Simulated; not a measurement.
# Fe2F6, PBE: a self-consistent calculation at fixed positions

Program: an electronic-structure code (development build), plane waves with its own PAW datasets. The cell is strained, with displaced atoms. It was generated, and needn't be a real material.

## Input

Lengths are in Å, energies in eV and positions fractional. Keys for the starting density, mixing and convergence are left out.

```yaml
crystal:
  lattice:
    - [5.015522, 0.045407, 0.005128]
    - [-2.490082, 1.33434, 4.424637]
    - [2.468437, -4.198756, 0.051244]
  atoms:
    - { symbol: Fe, position: [0.992888, 0.002066, 0.015276] }
    - { symbol: Fe, position: [0.506882, 0.516003, 0.50395] }
    - { symbol: F, position: [0.129935, 0.251529, 0.749148] }
    - { symbol: F, position: [0.757236, 0.240134, 0.369105] }
    - { symbol: F, position: [0.368346, 0.2467, 0.127331] }
    - { symbol: F, position: [0.857128, 0.742452, 0.252919] }
    - { symbol: F, position: [0.268173, 0.749803, 0.630198] }
    - { symbol: F, position: [0.629748, 0.744321, 0.869901] }
kpoints:
  mp_grid: { grid: [5, 4, 5], shift: [0.0, 0.5, 0.0] }
magnetization:
  spin_polarized: false
scf:
  occupations: { method: fermi_dirac, width: 0.1317 }
  lower_state_search: "off"
hamiltonian:
  pseudopotentials: { kind: paw }
  xc: pbe
basis:
  ecutwfc: 420
```

## Result

- Free energy: -13809.1579 eV per cell, -1726.1447 eV per atom (its zero depends on the PAW datasets)
- Energy extrapolated to zero smearing: -13808.8918 eV per cell
- Valence electrons: 74
- k-points at the start of the run: 50
- Spin: not polarised

Electrons near each atom are the smooth valence density's integral over a sphere (radii in Å: Fe 1.40, F 0.96). The spheres may overlap, only waves up to 11 Å⁻¹ are summed, and the values aren't ionic charges.

| Atom | Electrons |
|---|---|
| Fe 1 | 16.53 |
| Fe 2 | 16.73 |
| F 3 | 6.70 |
| F 4 | 6.70 |
| F 5 | 6.69 |
| F 6 | 6.76 |
| F 7 | 6.71 |
| F 8 | 6.70 |

Long-wave Fourier components of the smooth valence density, as its integral over the cell times exp(-iG·r), in electrons:

| h k l | d, Å | Re | Im |
|---|---|---|---|
| 0 1 0 | 4.442 | 0.00 | 1.11 |
| 1 0 0 | 4.121 | -0.77 | 1.42 |
| 1 -1 1 | 4.056 | 0.14 | -1.94 |
| 0 0 1 | 4.050 | -0.10 | -0.83 |
| 1 -1 0 | 3.657 | 30.1 | 2.76 |
| 1 0 1 | 3.622 | 30.2 | -2.02 |
| 0 1 -1 | 3.529 | 29.1 | 0.20 |
| 0 1 1 | 2.645 | 15.8 | -2.88 |
| 1 1 0 | 2.632 | 15.6 | -2.38 |
| 1 -2 1 | 2.611 | 16.4 | 1.75 |
| 2 -1 1 | 2.507 | 6.69 | 1.47 |
| 1 0 -1 | 2.473 | 6.33 | 1.45 |
| 1 -1 2 | 2.435 | 6.77 | -1.35 |
| 1 -2 0 | 2.282 | -0.39 | -1.12 |

This state isn't known to be the ground state.
